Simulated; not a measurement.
# Sb2Cd2Cl2S4, revPBE: a self-consistent calculation at fixed positions

Program: an electronic-structure code (development build), plane waves with its own PAW datasets. The cell is a known structure type with other elements put in, at an estimated volume. It was generated, and needn't be a real material.

## Input

Lengths are in Å, energies in eV and positions fractional. Keys for the starting density, mixing and convergence are left out.

```yaml
crystal:
  lattice:
    - [0.0, 3.901699, 0.0]
    - [6.420781, -1.950849, 0.0]
    - [0.185755, 0.0, -9.587192]
  atoms:
    - { symbol: Sb, position: [0.28673, 0.57346, 0.31185] }
    - { symbol: Sb, position: [0.71327, 0.42654, 0.68815] }
    - { symbol: Cd, position: [0.0, 0.0, 0.0] }
    - { symbol: Cd, position: [0.0, 0.0, 0.5] }
    - { symbol: Cl, position: [0.36487, 0.72974, 0.92411] }
    - { symbol: Cl, position: [0.63513, 0.27026, 0.07589] }
    - { symbol: S, position: [0.35424, 0.70848, 0.54971] }
    - { symbol: S, position: [0.64576, 0.29152, 0.45029] }
    - { symbol: S, position: [0.91539, 0.83078, 0.25877] }
    - { symbol: S, position: [0.08461, 0.16922, 0.74123] }
kpoints:
  mp_grid: { grid: [5, 3, 2], shift: [0.5, 0.5, 0.0] }
magnetization:
  spin_polarized: false
scf:
  occupations: { method: fermi_dirac }
  lower_state_search: "off"
hamiltonian:
  pseudopotentials: { kind: paw }
  xc: revpbe
basis:
  ecutwfc: 420
```

## Result

- Free energy: -35290.1957 eV per cell, -3529.0196 eV per atom (its zero depends on the PAW datasets)
- Energy extrapolated to zero smearing: -35290.1956 eV per cell
- Valence electrons: 108
- k-points at the start of the run: 16
- Spin: not polarised

Electrons near each atom are the smooth valence density's integral over a sphere (radii in Å: Sb 1.40, Cd 1.40, Cl 1.28, S 1.32). The spheres may overlap, only waves up to 11 Å⁻¹ are summed, and the values aren't ionic charges.

| Atom | Electrons |
|---|---|
| Sb 1 | 12.94 |
| Sb 2 | 12.94 |
| Cd 3 | 18.53 |
| Cd 4 | 18.69 |
| Cl 5 | 6.19 |
| Cl 6 | 6.19 |
| S 7 | 5.35 |
| S 8 | 5.35 |
| S 9 | 5.35 |
| S 10 | 5.35 |

Long-wave Fourier components of the smooth valence density, as its integral over the cell times exp(-iG·r), in electrons:

| h k l | d, Å | Re | Im |
|---|---|---|---|
| 0 0 1 | 9.587 | -10.0 | 0.00 |
| 0 1 0 | 6.420 | 13.6 | 0.00 |
| 0 1 1 | 5.383 | 19.1 | 0.00 |
| 0 1 -1 | 5.287 | -1.16 | 0.00 |
| 0 0 2 | 4.794 | 21.6 | 0.00 |
| 0 1 2 | 3.877 | 27.7 | 0.00 |
| 0 1 -2 | 3.806 | 48.7 | 0.00 |
| 1 0 0 | 3.733 | 21.5 | 0.00 |
| 1 -1 0 | 3.733 | 21.5 | 0.00 |
| 1 -1 -1 | 3.485 | -9.69 | 0.00 |
| 1 0 1 | 3.485 | -9.69 | 0.00 |
| 1 0 -1 | 3.472 | 9.95 | 0.00 |
| 1 -1 1 | 3.472 | 9.95 | 0.00 |
| 0 2 0 | 3.210 | 23.5 | 0.00 |

This state isn't known to be the ground state.
